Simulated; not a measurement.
# Si2S6, r2SCAN: a self-consistent calculation at fixed positions

Program: an electronic-structure code (development build), plane waves with its own PAW datasets. The cell is a known structure type with other elements put in, at an estimated volume. It was generated, and needn't be a real material.

## Input

Lengths are in Å, energies in eV and positions fractional. Keys for the starting density, mixing and convergence are left out.

```yaml
crystal:
  lattice:
    - [5.323562, 0.0, 0.0]
    - [0.0, 5.323562, 0.0]
    - [0.0, 0.0, 5.323562]
  atoms:
    - { symbol: Si, position: [0.0, 0.0, 0.0] }
    - { symbol: Si, position: [0.5, 0.5, 0.5] }
    - { symbol: S, position: [0.25, 0.0, 0.5] }
    - { symbol: S, position: [0.5, 0.75, 0.0] }
    - { symbol: S, position: [0.75, 0.0, 0.5] }
    - { symbol: S, position: [0.5, 0.25, 0.0] }
    - { symbol: S, position: [0.0, 0.5, 0.75] }
    - { symbol: S, position: [0.0, 0.5, 0.25] }
kpoints:
  mp_grid: { grid: [4, 4, 4], shift: [0.5, 0.5, 0.5] }
magnetization:
  spin_polarized: false
scf:
  occupations: { method: gaussian, width: 0.044 }
  lower_state_search: "off"
hamiltonian:
  pseudopotentials: { kind: paw }
  xc: r2scan
basis:
  ecutwfc: 500
```

## Result

- Free energy: -6704.3865 eV per cell, -838.0483 eV per atom (its zero depends on the PAW datasets)
- Energy extrapolated to zero smearing: -6704.3808 eV per cell
- Valence electrons: 44
- k-points at the start of the run: 4
- Spin: not polarised

Electrons near each atom are the smooth valence density's integral over a sphere (radii in Å: Si 1.40, S 1.32). The spheres may overlap, only waves up to 11 Å⁻¹ are summed, and the values aren't ionic charges.

| Atom | Electrons |
|---|---|
| Si 1 | 2.57 |
| Si 2 | 2.57 |
| S 3 | 4.99 |
| S 4 | 4.99 |
| S 5 | 4.99 |
| S 6 | 4.99 |
| S 7 | 4.99 |
| S 8 | 4.99 |

Long-wave Fourier components of the smooth valence density, as its integral over the cell times exp(-iG·r), in electrons:

| h k l | d, Å | Re | Im |
|---|---|---|---|
| 0 1 1 | 3.764 | -3.78 | 0.00 |
| 0 1 -1 | 3.764 | -3.78 | 0.00 |
| 1 0 1 | 3.764 | -3.78 | 0.00 |
| 1 0 -1 | 3.764 | -3.78 | 0.00 |
| 1 1 0 | 3.764 | -3.78 | 0.00 |
| 1 -1 0 | 3.764 | -3.78 | 0.00 |
| 0 0 2 | 2.662 | 4.72 | 0.00 |
| 0 2 0 | 2.662 | 4.72 | 0.00 |
| 2 0 0 | 2.662 | 4.72 | 0.00 |
| 0 1 2 | 2.381 | 6.01 | 0.00 |
| 0 1 -2 | 2.381 | 6.01 | 0.00 |
| 0 2 1 | 2.381 | -6.01 | 0.00 |
| 0 2 -1 | 2.381 | -6.01 | 0.00 |
| 1 0 2 | 2.381 | -6.01 | 0.00 |

This state isn't known to be the ground state.
